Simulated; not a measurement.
# Fe2O6Ba2, a composed functional +U: a self-consistent calculation at fixed positions

Program: an electronic-structure code (development build), plane waves with its own PAW datasets. The cell is a slab in vacuum. It was generated, and needn't be a real material.

## Input

Lengths are in Å, energies in eV and positions fractional. Keys for the starting density, mixing and convergence are left out.

```yaml
crystal:
  lattice:
    - [4.163622, 0.0, 0.0]
    - [0.050764, 4.10668, 0.0]
    - [0.0, 0.0, 23.32342485]
  atoms:
    - { symbol: Fe, position: [0.506498, 0.499795, 0.36492998], spin: 4.0 }
    - { symbol: Fe, position: [0.507371, 0.48674, 0.54565263], spin: -4.0 }
    - { symbol: O, position: [0.508, 0.493986, 0.45476349] }
    - { symbol: O, position: [0.513459, 0.492221, 0.63294265] }
    - { symbol: O, position: [0.007839, 0.4943, 0.36509046] }
    - { symbol: O, position: [0.009587, 0.50296, 0.54310914] }
    - { symbol: O, position: [0.49255, 0.006113, 0.36444047] }
    - { symbol: O, position: [0.496763, 0.992964, 0.54497764] }
    - { symbol: Ba, position: [0.004426, 0.994554, 0.4531474] }
    - { symbol: Ba, position: [0.019387, 0.987079, 0.63555953] }
kpoints:
  mp_grid: { grid: [4, 5, 1], shift: [0.0, 0.0, 0.0] }
magnetization:
  spin_polarized: true
scf:
  occupations: { method: fermi_dirac, width: 0.0371 }
hamiltonian:
  pseudopotentials: { kind: paw }
  xc: { exchange: r2scan, correlation: pbesol }
  hubbard:
    projectors: all-electron-ortho-atomic
    sites: [{ species: Fe, l: d, u_eff: 4.89 }]
efield:
  axis: 3
  dipole_correction: true
basis:
  ecutwfc: 500
```

## Result

- Free energy: -24346.9113 eV per cell, -2434.6911 eV per atom (its zero depends on the PAW datasets)
- Energy extrapolated to zero smearing: -24346.8973 eV per cell
- Valence electrons: 88
- k-points at the start of the run: 11
- Spin: collinear
- Total spin moment of the cell: about 1.6 μB

Electrons near each atom are the smooth valence density's integral over a sphere (radii in Å: Fe 1.40, O 0.95, Ba 1.40). The spheres may overlap, only waves up to 11 Å⁻¹ are summed, and the values aren't ionic charges. The spin moments are the program's own, from other spheres that don't overlap.

| Atom | Electrons | Spin moment, μB |
|---|---|---|
| Fe 1 | 15.10 | 4.04 |
| Fe 2 | 15.32 | -3.99 |
| O 3 | 5.62 | 0.30 |
| O 4 | 5.59 | 0.07 |
| O 5 | 5.55 | 0.56 |
| O 6 | 5.62 | 0.04 |
| O 7 | 5.56 | 0.53 |
| O 8 | 5.64 | -0.01 |
| Ba 9 | 7.35 | 0.00 |
| Ba 10 | 7.31 | 0.00 |

Long-wave Fourier components of the smooth valence density, as its integral over the cell times exp(-iG·r), in electrons:

| h k l | d, Å | Re | Im |
|---|---|---|---|
| 0 0 1 | 23.323 | -70.8 | -5.89 |
| 0 0 2 | 11.662 | 30.6 | 5.67 |
| 0 0 3 | 7.774 | 6.90 | 2.47 |
| 0 0 4 | 5.831 | -21.3 | -14.6 |
| 0 0 5 | 4.665 | 11.1 | 23.6 |
| 1 0 0 | 4.163 | -25.3 | 0.09 |
| 0 1 0 | 4.107 | -25.2 | -0.99 |
| 1 0 1 | 4.098 | 20.7 | 5.50 |
| 1 0 -1 | 4.098 | 20.4 | -5.80 |
| 0 1 1 | 4.045 | 20.3 | 6.60 |
| 0 1 -1 | 4.045 | 20.7 | -4.84 |
| 1 0 2 | 3.921 | -9.22 | -4.88 |
| 1 0 -2 | 3.921 | -8.95 | 5.40 |
| 0 0 6 | 3.887 | 7.63 | -23.8 |

This state isn't known to be the ground state.
